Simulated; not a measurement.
# Br4Be2O6B2Sc2, a composed functional: a self-consistent calculation at fixed positions

Program: an electronic-structure code (development build), plane waves with its own PAW datasets. The cell is a stack of two films. It was generated, and needn't be a real material.

## Input

Lengths are in Å, energies in eV and positions fractional. Keys for the starting density, mixing and convergence are left out.

```yaml
crystal:
  lattice:
    - [5.709382, 0.096903, 0.075391]
    - [-2.318526, 4.617132, 0.040844]
    - [0.143899, 0.170783, 11.069234]
  atoms:
    - { symbol: Br, position: [0.303629, 0.387738, 0.342491] }
    - { symbol: Br, position: [0.782316, 0.153628, 0.223851] }
    - { symbol: Br, position: [0.940899, 0.743151, 0.492931] }
    - { symbol: Br, position: [0.112429, 0.794626, 0.107249] }
    - { symbol: Be, position: [0.046685, 0.536586, 0.287204] }
    - { symbol: Be, position: [0.054592, 0.012855, 0.275503] }
    - { symbol: O, position: [0.465536, 0.456301, 0.911267] }
    - { symbol: O, position: [0.773281, 0.200675, 0.925254] }
    - { symbol: O, position: [0.080054, 0.757207, 0.921187] }
    - { symbol: O, position: [0.742518, 0.805056, 0.729859] }
    - { symbol: O, position: [0.451524, 0.086854, 0.76075] }
    - { symbol: O, position: [0.159857, 0.483274, 0.725972] }
    - { symbol: B, position: [0.756491, 0.485429, 0.922261] }
    - { symbol: B, position: [0.445627, 0.857743, 0.736628] }
    - { symbol: Sc, position: [0.790323, 0.47184, 0.665588] }
    - { symbol: Sc, position: [0.113479, 0.135949, 0.843562] }
kpoints:
  mp_grid: { grid: [4, 4, 2], shift: [0.0, 0.5, 0.0] }
magnetization:
  spin_polarized: false
scf:
  occupations: { method: fermi_dirac, width: 0.116 }
  lower_state_search: "off"
hamiltonian:
  pseudopotentials: { kind: paw }
  xc:
    exchange: { pbe: { weight: 1.0, kappa: 0.717, mu: 0.1602 } }
    correlation: pbesol
basis:
  ecutwfc: 420
```

## Result

- Free energy: -19149.2709 eV per cell, -1196.8294 eV per atom (its zero depends on the PAW datasets)
- Energy extrapolated to zero smearing: -19149.2683 eV per cell
- Valence electrons: 96
- k-points at the start of the run: 16
- Spin: not polarised

Electrons near each atom are the smooth valence density's integral over a sphere (radii in Å: Br 1.40, Be 1.31, O 0.95, B 1.15, Sc 1.40). The spheres may overlap, only waves up to 11 Å⁻¹ are summed, and the values aren't ionic charges.

| Atom | Electrons |
|---|---|
| Br 1 | 6.30 |
| Br 2 | 6.26 |
| Br 3 | 6.23 |
| Br 4 | 6.17 |
| Be 5 | 2.31 |
| Be 6 | 2.34 |
| O 7 | 5.60 |
| O 8 | 5.64 |
| O 9 | 5.62 |
| O 10 | 5.58 |
| O 11 | 5.98 |
| O 12 | 5.55 |
| B 13 | 3.15 |
| B 14 | 4.05 |
| Sc 15 | 9.81 |
| Sc 16 | 9.69 |

Long-wave Fourier components of the smooth valence density, as its integral over the cell times exp(-iG·r), in electrons:

| h k l | d, Å | Re | Im |
|---|---|---|---|
| 0 0 1 | 11.062 | 12.5 | 28.0 |
| 0 0 2 | 5.531 | -19.1 | 13.3 |
| 1 0 0 | 5.143 | 14.9 | 2.80 |
| 1 0 1 | 4.731 | -3.20 | -6.29 |
| 0 1 0 | 4.654 | -5.58 | -3.29 |
| 1 0 -1 | 4.599 | 5.09 | -2.96 |
| 1 -1 0 | 4.578 | 0.46 | -10.0 |
| 0 1 1 | 4.337 | 7.62 | -8.55 |
| 0 1 -1 | 4.244 | 6.25 | -1.53 |
| 1 -1 1 | 4.235 | 3.96 | 1.14 |
| 1 -1 -1 | 4.226 | -7.74 | -2.11 |
| 1 0 2 | 3.838 | 14.8 | -0.56 |
| 1 0 -2 | 3.699 | -6.54 | 2.11 |
| 0 0 3 | 3.688 | 1.68 | 2.72 |

This state isn't known to be the ground state.
